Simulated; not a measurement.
# Cl4Zn8N4, revPBE: a self-consistent calculation at fixed positions

Program: an electronic-structure code (development build), plane waves with its own PAW datasets. The cell is a known structure type with other elements put in, then strained and with its atoms displaced. It was generated, and needn't be a real material.

## Input

Lengths are in Å, energies in eV and positions fractional. Keys for the starting density, mixing and convergence are left out.

```yaml
crystal:
  lattice:
    - [6.003351, -0.047496, -0.060722]
    - [-0.058397, 7.511641, 0.075127]
    - [-0.059473, 0.059846, 5.780522]
  atoms:
    - { symbol: Cl, position: [0.421817, 0.392146, 0.362896] }
    - { symbol: Cl, position: [0.58569, 0.61521, 0.891969] }
    - { symbol: Cl, position: [0.076919, 0.880074, 0.87909] }
    - { symbol: Cl, position: [0.907583, 0.126264, 0.375489] }
    - { symbol: Zn, position: [0.631619, 0.68631, 0.343877] }
    - { symbol: Zn, position: [0.38106, 0.326253, 0.845837] }
    - { symbol: Zn, position: [0.863058, 0.182679, 0.857255] }
    - { symbol: Zn, position: [0.112832, 0.804681, 0.348846] }
    - { symbol: Zn, position: [0.480098, 0.970295, 0.655936] }
    - { symbol: Zn, position: [0.518306, 0.035909, 0.141362] }
    - { symbol: Zn, position: [0.0187, 0.479193, 0.146148] }
    - { symbol: Zn, position: [0.993023, 0.531113, 0.649473] }
    - { symbol: "N", position: [0.424828, 0.883055, 0.378945] }
    - { symbol: "N", position: [0.576369, 0.11084, 0.872459] }
    - { symbol: "N", position: [0.070259, 0.370907, 0.867557] }
    - { symbol: "N", position: [0.936159, 0.628577, 0.369725] }
kpoints:
  mp_grid: { grid: [3, 3, 3], shift: [0.0, 0.0, 0.0] }
magnetization:
  spin_polarized: false
scf:
  occupations: { method: fermi_dirac }
  lower_state_search: "off"
hamiltonian:
  pseudopotentials: { kind: paw }
  xc: revpbe
basis:
  ecutwfc: 420
```

## Result

- Free energy: -32457.5816 eV per cell, -2028.5988 eV per atom (its zero depends on the PAW datasets)
- Energy extrapolated to zero smearing: -32457.5816 eV per cell
- Valence electrons: 144
- k-points at the start of the run: 14
- Spin: not polarised

Electrons near each atom are the smooth valence density's integral over a sphere (radii in Å: Cl 1.28, Zn 1.40, N 1.02). The spheres may overlap, only waves up to 11 Å⁻¹ are summed, and the values aren't ionic charges.

| Atom | Electrons |
|---|---|
| Cl 1 | 6.23 |
| Cl 2 | 6.23 |
| Cl 3 | 6.22 |
| Cl 4 | 6.21 |
| Zn 5 | 11.61 |
| Zn 6 | 11.50 |
| Zn 7 | 11.90 |
| Zn 8 | 12.06 |
| Zn 9 | 12.25 |
| Zn 10 | 12.21 |
| Zn 11 | 11.87 |
| Zn 12 | 12.08 |
| N 13 | 5.06 |
| N 14 | 5.30 |
| N 15 | 5.12 |
| N 16 | 5.30 |

Long-wave Fourier components of the smooth valence density, as its integral over the cell times exp(-iG·r), in electrons:

| h k l | d, Å | Re | Im |
|---|---|---|---|
| 0 1 0 | 7.510 | -1.25 | 1.15 |
| 1 0 0 | 6.002 | 0.20 | 1.45 |
| 0 0 1 | 5.779 | 2.14 | -0.42 |
| 1 -1 0 | 4.724 | -26.7 | -0.22 |
| 1 1 0 | 4.654 | -24.8 | 4.53 |
| 0 1 1 | 4.625 | 23.1 | -22.6 |
| 0 1 -1 | 4.536 | -22.3 | -25.1 |
| 1 0 -1 | 4.205 | -2.54 | 2.44 |
| 1 0 1 | 4.122 | -0.43 | 0.12 |
| 0 2 0 | 3.755 | 11.9 | -1.99 |
| 1 -1 -1 | 3.710 | 5.42 | 8.51 |
| 1 1 -1 | 3.630 | 4.46 | 6.62 |
| 1 1 1 | 3.619 | -3.08 | 6.98 |
| 1 -1 1 | 3.607 | -5.46 | 5.86 |

This state isn't known to be the ground state.
